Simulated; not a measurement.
# K2O8S2, PBE: a self-consistent calculation at fixed positions

Program: an electronic-structure code (development build), plane waves with its own PAW datasets. The cell is strained, with displaced atoms. It was generated, and needn't be a real material.

## Input

Lengths are in Å, energies in eV and positions fractional. Keys for the starting density, mixing and convergence are left out.

```yaml
crystal:
  lattice:
    - [5.170957, 0.042981, 0.019426]
    - [-1.454474, 6.947924, 0.075944]
    - [-0.010199, -1.620479, 5.254372]
  atoms:
    - { symbol: K, position: [0.173376, 0.806549, 0.474556] }
    - { symbol: K, position: [0.789874, 0.17354, 0.513496] }
    - { symbol: O, position: [0.085481, 0.080006, 0.086758] }
    - { symbol: O, position: [0.913462, 0.913016, 0.926519] }
    - { symbol: O, position: [0.311114, 0.234486, 0.708917] }
    - { symbol: O, position: [0.694954, 0.771618, 0.307562] }
    - { symbol: O, position: [0.530822, 0.223805, 0.108387] }
    - { symbol: O, position: [0.463072, 0.770129, 0.90129] }
    - { symbol: O, position: [0.210799, 0.449277, 0.122781] }
    - { symbol: O, position: [0.793198, 0.545294, 0.862058] }
    - { symbol: S, position: [0.258002, 0.217395, 0.011676] }
    - { symbol: S, position: [0.770962, 0.734566, 0.989081] }
kpoints:
  mp_grid: { grid: [4, 3, 4], shift: [0.0, 0.0, 0.0] }
magnetization:
  spin_polarized: false
scf:
  occupations: { method: fermi_dirac }
  lower_state_search: "off"
hamiltonian:
  pseudopotentials: { kind: paw }
  xc: pbe
basis:
  ecutwfc: 420
```

## Result

- Free energy: -9406.0441 eV per cell, -783.8370 eV per atom (its zero depends on the PAW datasets)
- Energy extrapolated to zero smearing: -9406.0116 eV per cell
- Valence electrons: 78
- k-points at the start of the run: 26
- Spin: not polarised

Electrons near each atom are the smooth valence density's integral over a sphere (radii in Å: K 1.40, O 0.95, S 1.32). The spheres may overlap, only waves up to 11 Å⁻¹ are summed, and the values aren't ionic charges.

| Atom | Electrons |
|---|---|
| K 1 | 7.85 |
| K 2 | 7.84 |
| O 3 | 6.28 |
| O 4 | 6.09 |
| O 5 | 5.59 |
| O 6 | 5.57 |
| O 7 | 5.85 |
| O 8 | 5.55 |
| O 9 | 5.62 |
| O 10 | 6.02 |
| S 11 | 9.27 |
| S 12 | 8.99 |

Long-wave Fourier components of the smooth valence density, as its integral over the cell times exp(-iG·r), in electrons:

| h k l | d, Å | Re | Im |
|---|---|---|---|
| 0 1 0 | 6.675 | 8.33 | 0.46 |
| 0 0 1 | 5.273 | 16.6 | -0.73 |
| 1 0 0 | 5.061 | 2.30 | 0.33 |
| 0 1 -1 | 4.862 | -3.30 | 0.72 |
| 1 -1 0 | 4.502 | 14.3 | -2.31 |
| 1 0 -1 | 3.764 | -0.93 | -1.07 |
| 1 -1 1 | 3.686 | 22.0 | -0.94 |
| 1 1 0 | 3.686 | -4.20 | 2.26 |
| 0 1 1 | 3.663 | -3.09 | -1.62 |
| 1 0 1 | 3.549 | -2.64 | -1.77 |
| 1 1 -1 | 3.351 | -18.0 | -1.25 |
| 0 2 0 | 3.337 | -18.3 | -2.03 |
| 0 2 -1 | 3.270 | 5.65 | -0.61 |
| 1 -1 -1 | 3.211 | 10.7 | -0.57 |

This state isn't known to be the ground state.
